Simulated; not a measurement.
# Te2Ni2Zr7, a composed functional: a self-consistent calculation at fixed positions

Program: an electronic-structure code (development build), plane waves with its own PAW datasets. The cell is a known structure type with other elements put in, then strained and with its atoms displaced. It was generated, and needn't be a real material.

## Input

Lengths are in Å, energies in eV and positions fractional. Keys for the starting density, mixing and convergence are left out.

```yaml
crystal:
  lattice:
    - [-1.818502, 7.183461, 4.365099]
    - [3.597013, -0.002551, -0.012176]
    - [1.808421, 7.185203, -4.372006]
  atoms:
    - { symbol: Te, position: [0.342243, 0.37029, 0.650644] }
    - { symbol: Ni, position: [0.315869, 0.025556, 0.159646] }
    - { symbol: Ni, position: [0.789628, 0.032792, 0.708947] }
    - { symbol: Te, position: [0.737071, 0.21033, 0.238291] }
    - { symbol: Zr, position: [0.089525, 0.696844, 0.627978] }
    - { symbol: Zr, position: [0.380061, 0.735465, 0.927979] }
    - { symbol: Zr, position: [0.019044, 0.973273, 0.992632] }
    - { symbol: Zr, position: [0.74912, 0.599983, 0.518046] }
    - { symbol: Zr, position: [0.43677, 0.533077, 0.295186] }
    - { symbol: Zr, position: [0.682922, 0.370059, 0.935312] }
    - { symbol: Zr, position: [0.066376, 0.403404, 0.285538] }
kpoints:
  mp_grid: { grid: [3, 5, 3], shift: [0.5, 0.5, 0.5] }
magnetization:
  spin_polarized: false
scf:
  occupations: { method: fermi_dirac }
  lower_state_search: "off"
hamiltonian:
  pseudopotentials: { kind: paw }
  xc: { exchange: rpw86, correlation: pbe }
basis:
  ecutwfc: 420
```

## Result

- Free energy: -55361.9177 eV per cell, -5032.9016 eV per atom (its zero depends on the PAW datasets)
- Energy extrapolated to zero smearing: -55361.7322 eV per cell
- Valence electrons: 152
- k-points at the start of the run: 23
- Spin: not polarised

Electrons near each atom are the smooth valence density's integral over a sphere (radii in Å: Te 1.40, Ni 1.38, Zr 1.40). The spheres may overlap, only waves up to 11 Å⁻¹ are summed, and the values aren't ionic charges.

| Atom | Electrons |
|---|---|
| Te 1 | 14.43 |
| Ni 2 | 18.16 |
| Ni 3 | 17.97 |
| Te 4 | 14.44 |
| Zr 5 | 10.00 |
| Zr 6 | 10.16 |
| Zr 7 | 10.03 |
| Zr 8 | 10.15 |
| Zr 9 | 10.21 |
| Zr 10 | 10.21 |
| Zr 11 | 10.20 |

Long-wave Fourier components of the smooth valence density, as its integral over the cell times exp(-iG·r), in electrons:

| h k l | d, Å | Re | Im |
|---|---|---|---|
| 0 0 1 | 7.461 | 4.10 | -2.91 |
| 1 0 0 | 7.454 | -4.45 | 0.90 |
| 1 0 1 | 7.184 | -17.2 | -1.52 |
| 1 0 -1 | 4.362 | 5.92 | -13.5 |
| 1 0 2 | 4.200 | -9.77 | -5.13 |
| 2 0 1 | 4.197 | 1.64 | -4.94 |
| 0 0 2 | 3.730 | -22.6 | -23.0 |
| 2 0 0 | 3.727 | -29.8 | 19.6 |
| 2 0 2 | 3.592 | 29.6 | 9.55 |
| 1 -1 0 | 3.490 | -2.58 | 1.17 |
| 0 1 1 | 3.488 | 8.98 | -1.00 |
| 1 -1 -1 | 3.333 | 2.79 | -23.1 |
| 0 1 0 | 3.317 | 5.51 | -11.8 |
| 2 -1 0 | 3.025 | -16.2 | -5.09 |

This state isn't known to be the ground state.
